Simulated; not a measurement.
# BaMoO3, r2SCAN: a self-consistent calculation at fixed positions

Program: an electronic-structure code (development build), plane waves with its own PAW datasets. The cell is a known structure type with other elements put in, at an estimated volume. It was generated, and needn't be a real material.

## Input

Lengths are in Å, energies in eV and positions fractional. Keys for the starting density, mixing and convergence are left out.

```yaml
crystal:
  lattice:
    - [4.01501243, 0.0, 0.0]
    - [0.0, 4.01501243, 0.0]
    - [0.0, 0.0, 4.01501243]
  atoms:
    - { symbol: Ba, position: [0.0, 0.0, 0.0] }
    - { symbol: Mo, position: [0.5, 0.5, 0.5] }
    - { symbol: O, position: [0.5, 0.5, 0.0] }
    - { symbol: O, position: [0.0, 0.5, 0.5] }
    - { symbol: O, position: [0.5, 0.0, 0.5] }
kpoints:
  mp_grid: { grid: [5, 5, 5], shift: [0.5, 0.5, 0.5] }
magnetization:
  spin_polarized: false
scf:
  occupations: { method: fermi_dirac }
  lower_state_search: "off"
hamiltonian:
  pseudopotentials: { kind: paw }
  xc: r2scan
basis:
  ecutwfc: 500
```

## Result

- Free energy: -12643.0404 eV per cell, -2528.6081 eV per atom (its zero depends on the PAW datasets)
- Energy extrapolated to zero smearing: -12642.9778 eV per cell
- Valence electrons: 42
- k-points at the start of the run: 10
- Spin: not polarised

Electrons near each atom are the smooth valence density's integral over a sphere (radii in Å: Ba 1.40, Mo 1.40, O 0.95). The spheres may overlap, only waves up to 11 Å⁻¹ are summed, and the values aren't ionic charges.

| Atom | Electrons |
|---|---|
| Ba 1 | 7.44 |
| Mo 2 | 13.25 |
| O 3 | 5.78 |
| O 4 | 5.78 |
| O 5 | 5.78 |

Long-wave Fourier components of the smooth valence density, as its integral over the cell times exp(-iG·r), in electrons:

| h k l | d, Å | Re | Im |
|---|---|---|---|
| 0 0 1 | 4.015 | -9.54 | 0.00 |
| 0 1 0 | 4.015 | -9.54 | 0.00 |
| 1 0 0 | 4.015 | -9.54 | 0.00 |
| 0 1 1 | 2.839 | 5.88 | 0.00 |
| 0 1 -1 | 2.839 | 5.88 | 0.00 |
| 1 0 1 | 2.839 | 5.88 | 0.00 |
| 1 0 -1 | 2.839 | 5.88 | 0.00 |
| 1 1 0 | 2.839 | 5.88 | 0.00 |
| 1 -1 0 | 2.839 | 5.88 | 0.00 |
| 1 1 1 | 2.318 | 7.20 | 0.00 |
| 1 1 -1 | 2.318 | 7.20 | 0.00 |
| 1 -1 1 | 2.318 | 7.20 | 0.00 |
| 1 -1 -1 | 2.318 | 7.20 | 0.00 |
| 0 0 2 | 2.007 | 14.5 | 0.00 |

This state isn't known to be the ground state.
